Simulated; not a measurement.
# CdP2K4, a composed functional: a self-consistent calculation at fixed positions

Program: an electronic-structure code (development build), plane waves with its own PAW datasets. The cell is a known structure type with other elements put in, then strained and with its atoms displaced. It was generated, and needn't be a real material.

## Input

Lengths are in Å, energies in eV and positions fractional. Keys for the starting density, mixing and convergence are left out.

```yaml
crystal:
  lattice:
    - [6.078608, -0.048308, 0.065126]
    - [-3.08114, 5.108804, -0.020338]
    - [0.12793, -3.368078, 9.08992]
  atoms:
    - { symbol: Cd, position: [0.066542, 0.026879, 0.997784] }
    - { symbol: P, position: [0.104908, 0.198742, 0.264428] }
    - { symbol: P, position: [0.912841, 0.820157, 0.739734] }
    - { symbol: K, position: [0.421909, 0.81545, 0.174003] }
    - { symbol: K, position: [0.621282, 0.201399, 0.807424] }
    - { symbol: K, position: [0.257563, 0.473358, 0.611812] }
    - { symbol: K, position: [0.830495, 0.600327, 0.363819] }
kpoints:
  mp_grid: { grid: [4, 4, 2], shift: [0.5, 0.0, 0.0] }
magnetization:
  spin_polarized: false
scf:
  occupations: { method: fermi_dirac }
  lower_state_search: "off"
hamiltonian:
  pseudopotentials: { kind: paw }
  xc: { exchange: r2scan, correlation: pbesol }
basis:
  ecutwfc: 500
```

## Result

- Free energy: -15986.6594 eV per cell, -2283.8085 eV per atom (its zero depends on the PAW datasets)
- Energy extrapolated to zero smearing: -15986.6592 eV per cell
- Valence electrons: 66
- k-points at the start of the run: 16
- Spin: not polarised

Electrons near each atom are the smooth valence density's integral over a sphere (radii in Å: Cd 1.40, P 1.39, K 1.40). The spheres may overlap, only waves up to 11 Å⁻¹ are summed, and the values aren't ionic charges.

| Atom | Electrons |
|---|---|
| Cd 1 | 18.86 |
| P 2 | 4.34 |
| P 3 | 4.36 |
| K 4 | 7.81 |
| K 5 | 7.82 |
| K 6 | 7.82 |
| K 7 | 7.82 |

Long-wave Fourier components of the smooth valence density, as its integral over the cell times exp(-iG·r), in electrons:

| h k l | d, Å | Re | Im |
|---|---|---|---|
| 0 0 1 | 9.096 | 13.3 | -0.23 |
| 1 -1 0 | 5.144 | 14.0 | -3.36 |
| 1 0 0 | 5.108 | 13.9 | -6.68 |
| 0 1 -1 | 4.994 | 18.9 | -3.92 |
| 1 -1 1 | 4.930 | 11.2 | -4.38 |
| 1 0 -1 | 4.809 | 10.9 | -3.74 |
| 0 1 0 | 4.772 | 11.8 | -0.37 |
| 0 0 2 | 4.548 | 0.58 | -0.34 |
| 1 0 1 | 4.168 | 6.17 | -6.44 |
| 1 -1 -1 | 4.130 | 8.05 | -3.54 |
| 0 1 -2 | 4.067 | 5.21 | -2.77 |
| 1 -1 2 | 3.816 | 33.4 | -1.57 |
| 0 1 1 | 3.729 | 32.7 | -3.60 |
| 1 0 -2 | 3.718 | 30.6 | -14.1 |

This state isn't known to be the ground state.
